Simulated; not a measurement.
# Os2As4, r2SCAN: a self-consistent calculation at fixed positions

Program: an electronic-structure code (development build), plane waves with its own PAW datasets. The cell is strained, with displaced atoms. It was generated, and needn't be a real material.

## Input

Lengths are in Å, energies in eV and positions fractional. Keys for the starting density, mixing and convergence are left out.

```yaml
crystal:
  lattice:
    - [5.550491, -0.0088, -0.011678]
    - [-0.010066, 6.156853, -0.008643]
    - [-0.006502, -0.004206, 3.021779]
  atoms:
    - { symbol: Os, position: [0.959747, 0.010417, 0.050759] }
    - { symbol: Os, position: [0.465853, 0.486865, 0.524518] }
    - { symbol: As, position: [0.151488, 0.351093, 0.02644] }
    - { symbol: As, position: [0.833754, 0.639474, 0.955049] }
    - { symbol: As, position: [0.655768, 0.12543, 0.522799] }
    - { symbol: As, position: [0.348478, 0.864795, 0.529237] }
kpoints:
  mp_grid: { grid: [3, 3, 6], shift: [0.5, 0.5, 0.5] }
magnetization:
  spin_polarized: false
scf:
  occupations: { method: cold, width: 0.0595 }
  lower_state_search: "off"
hamiltonian:
  pseudopotentials: { kind: paw }
  xc: r2scan
basis:
  ecutwfc: 500
```

## Result

- Free energy: -42254.1779 eV per cell, -7042.3630 eV per atom (its zero depends on the PAW datasets)
- Energy extrapolated to zero smearing: -42254.1779 eV per cell
- Valence electrons: 92
- k-points at the start of the run: 27
- Spin: not polarised

Electrons near each atom are the smooth valence density's integral over a sphere (radii in Å: Os 1.40, As 1.40). The spheres may overlap, only waves up to 11 Å⁻¹ are summed, and the values aren't ionic charges.

| Atom | Electrons |
|---|---|
| Os 1 | 15.19 |
| Os 2 | 15.05 |
| As 3 | 14.49 |
| As 4 | 14.20 |
| As 5 | 14.63 |
| As 6 | 14.23 |

Long-wave Fourier components of the smooth valence density, as the integral over the cell of the density times exp(-iG·r), in electrons:

| h k l | d, Å | Re | Im |
|---|---|---|---|
| 0 1 0 | 6.157 | 1.75 | -2.00 |
| 1 0 0 | 5.550 | -0.84 | 1.36 |
| 1 -1 0 | 4.129 | 7.09 | 6.45 |
| 1 1 0 | 4.116 | 4.23 | 3.97 |
| 0 2 0 | 3.078 | 12.1 | -0.09 |
| 0 0 1 | 3.022 | -0.61 | 2.93 |
| 2 0 0 | 2.775 | 0.28 | 7.02 |
| 0 1 -1 | 2.716 | -4.41 | 1.80 |
| 0 1 1 | 2.710 | -11.7 | -3.20 |
| 1 -2 0 | 2.696 | -32.5 | 3.98 |
| 1 2 0 | 2.688 | 29.0 | 0.10 |
| 1 0 -1 | 2.659 | 37.5 | 8.68 |
| 1 0 1 | 2.649 | 32.8 | -1.25 |
| 2 -1 0 | 2.533 | 24.3 | 2.17 |

This state isn't known to be the ground state.
